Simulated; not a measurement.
# W2, r2SCAN: a self-consistent calculation at fixed positions

Program: an electronic-structure code (development build), plane waves with its own PAW datasets. The cell matches entry 9006495 of the Crystallography Open Database, at 1.036 times its volume per atom.

## Input

Lengths are in Å, energies in eV and positions fractional. Keys for the starting density, mixing and convergence are left out.

```yaml
crystal:
  lattice:
    - [-1.61216753, 1.61216753, 1.61216753]
    - [3.22433507, -3.22433507, 3.22433507]
    - [1.61216753, 1.61216753, -1.61216753]
  atoms:
    - { symbol: W, position: [0.0, 0.0, 0.0] }
    - { symbol: W, position: [0.0, 0.5, 0.0] }
kpoints:
  mp_grid: { grid: [8, 4, 8], shift: [0.5, 0.5, 0.5] }
magnetization:
  spin_polarized: false
scf:
  occupations: { method: fermi_dirac }
hamiltonian:
  pseudopotentials: { kind: paw }
  xc: r2scan
basis:
  ecutwfc: 500
```

## Result

- Free energy: -20794.5247 eV per cell, -10397.2623 eV per atom (its zero depends on the PAW datasets)
- Energy extrapolated to zero smearing: -20794.5055 eV per cell
- Valence electrons: 28
- k-points at the start of the run: 50
- Spin: not polarised

Electrons near each atom are the smooth valence density's integral over a sphere (radii in Å: W 1.40). The spheres may overlap, only waves up to 11 Å⁻¹ are summed, and the values aren't ionic charges.

| Atom | Electrons |
|---|---|
| W 1 | 12.50 |
| W 2 | 12.50 |

Long-wave Fourier components of the smooth valence density, as its integral over the cell times exp(-iG·r), in electrons:

| h k l | d, Å | Re | Im |
|---|---|---|---|
| 0 2 0 | 2.280 | 9.85 | 0.00 |
| 0 0 1 | 2.280 | 9.85 | 0.00 |
| 0 2 -1 | 2.280 | 9.85 | 0.00 |
| 1 0 0 | 2.280 | 9.85 | 0.00 |
| 1 -2 0 | 2.280 | 9.85 | 0.00 |
| 1 0 -1 | 2.280 | 9.85 | 0.00 |
| 1 -2 -1 | 1.612 | 4.53 | 0.00 |
| 1 2 -1 | 1.612 | 4.53 | 0.00 |
| 1 -2 1 | 1.612 | 4.53 | 0.00 |
| 0 2 1 | 1.316 | 2.24 | 0.00 |
| 0 4 -1 | 1.316 | 2.24 | 0.00 |
| 1 2 0 | 1.316 | 2.24 | 0.00 |
| 1 -4 0 | 1.316 | 2.24 | 0.00 |
| 1 0 1 | 1.316 | 2.24 | 0.00 |

This state isn't known to be the ground state.
